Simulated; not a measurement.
# Tb3InN, PBE: a self-consistent calculation at fixed positions

Program: an electronic-structure code (development build), plane waves with its own PAW datasets. The cell is strained, with displaced atoms. It was generated, and needn't be a real material.

## Input

Lengths are in Å, energies in eV and positions fractional. Keys for the starting density, mixing and convergence are left out.

```yaml
crystal:
  lattice:
    - [4.879044, 0.042116, 0.06081]
    - [0.042116, 4.729618, 0.047911]
    - [0.06081, 0.047911, 4.957378]
  atoms:
    - { symbol: Tb, position: [0.504029, 0.486278, 0.97965] }
    - { symbol: Tb, position: [0.993769, 0.475791, 0.501485] }
    - { symbol: Tb, position: [0.487402, 0.999896, 0.514033] }
    - { symbol: In, position: [0.01453, 0.003755, 0.014844] }
    - { symbol: "N", position: [0.49289, 0.5005, 0.505311] }
kpoints:
  mp_grid: { grid: [4, 4, 4], shift: [0.0, 0.0, 0.0] }
magnetization:
  spin_polarized: false
scf:
  occupations: { method: fermi_dirac }
  lower_state_search: "off"
hamiltonian:
  pseudopotentials: { kind: paw }
  xc: pbe
basis:
  ecutwfc: 420
```

## Result

- Free energy: -35802.3381 eV per cell, -7160.4676 eV per atom (its zero depends on the PAW datasets)
- Energy extrapolated to zero smearing: -35801.1928 eV per cell
- Valence electrons: 75
- k-points at the start of the run: 36
- Spin: not polarised

Electrons near each atom are the smooth valence density's integral over a sphere (radii in Å: Tb 1.40, In 1.40, N 1.02). The spheres may overlap, only waves up to 11 Å⁻¹ are summed, and the values aren't ionic charges.

| Atom | Electrons |
|---|---|
| Tb 1 | 16.93 |
| Tb 2 | 16.93 |
| Tb 3 | 16.98 |
| In 4 | 11.54 |
| N 5 | 4.83 |

Long-wave Fourier components of the smooth valence density, as its integral over the cell times exp(-iG·r), in electrons:

| h k l | d, Å | Re | Im |
|---|---|---|---|
| 0 0 1 | 4.955 | -9.47 | 2.66 |
| 1 0 0 | 4.877 | -9.32 | -1.38 |
| 0 1 0 | 4.728 | -9.00 | -3.83 |
| 1 0 1 | 3.519 | -0.51 | -3.39 |
| 0 1 1 | 3.455 | -0.30 | -0.93 |
| 1 0 -1 | 3.434 | -0.48 | 3.79 |
| 1 1 0 | 3.425 | -0.28 | -3.48 |
| 0 1 -1 | 3.388 | -0.61 | 2.16 |
| 1 -1 0 | 3.366 | -0.47 | -1.35 |
| 1 1 1 | 2.859 | 36.9 | 2.53 |
| 1 -1 1 | 2.788 | 36.5 | -2.43 |
| 1 -1 -1 | 2.781 | 36.1 | -2.00 |
| 1 1 -1 | 2.777 | 36.2 | 2.87 |
| 0 0 2 | 2.478 | 38.2 | -0.79 |

This state isn't known to be the ground state.
